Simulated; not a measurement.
# La, r2SCAN: a self-consistent calculation at fixed positions

Program: an electronic-structure code (development build), plane waves with its own PAW datasets. The system is an isolated atom, molecule or cluster in a periodic box.

## Input

Lengths are in Å, energies in eV and positions fractional. Keys for the starting density, mixing and convergence are left out.

```yaml
crystal:
  lattice:
    - [9.148131, 0.0, 0.0]
    - [0.0, 11.903393, 0.0]
    - [0.0, 0.0, 8.65098]
  atoms:
    - { symbol: La, position: [0.71834, 0.642587, 0.834914] }
kpoints:
  mp_grid: { grid: [1, 1, 1], shift: [0.0, 0.0, 0.0] }
magnetization:
  spin_polarized: false
scf:
  occupations: { method: methfessel_paxton, width: 0.2714 }
  lower_state_search: "off"
hamiltonian:
  pseudopotentials: { kind: paw }
  xc: r2scan
basis:
  ecutwfc: 500
```

## Result

- Free energy: -6259.9606 eV per cell, -6259.9606 eV per atom (its zero depends on the PAW datasets)
- Energy extrapolated to zero smearing: -6259.9388 eV per cell
- Valence electrons: 11
- k-points at the start of the run: 1
- Spin: not polarised

Electrons near each atom are the smooth valence density's integral over a sphere (radii in Å: La 1.40). The spheres may overlap, only waves up to 11 Å⁻¹ are summed, and the values aren't ionic charges.

| Atom | Electrons |
|---|---|
| La 1 | 8.01 |

Long-wave Fourier components of the smooth valence density, as its integral over the cell times exp(-iG·r), in electrons:

| h k l | d, Å | Re | Im |
|---|---|---|---|
| 0 1 0 | 11.903 | -6.26 | 7.82 |
| 1 0 0 | 9.148 | -1.85 | 9.18 |
| 0 0 1 | 8.651 | 4.66 | 7.90 |
| 1 1 0 | 7.253 | -5.54 | -6.62 |
| 1 -1 0 | 7.253 | 7.68 | -3.96 |
| 0 1 1 | 6.998 | -8.39 | -1.19 |
| 0 1 -1 | 6.998 | 3.00 | 7.93 |
| 1 0 1 | 6.286 | -7.57 | 2.63 |
| 1 0 -1 | 6.286 | 5.96 | 5.36 |
| 0 2 0 | 5.952 | -1.73 | -7.71 |
| 1 1 1 | 5.558 | 2.49 | -7.04 |
| 1 1 -1 | 5.558 | -7.36 | 1.21 |
| 1 -1 1 | 5.558 | 6.32 | 3.97 |
| 1 -1 -1 | 5.558 | 0.43 | -7.45 |

This state isn't known to be the ground state.
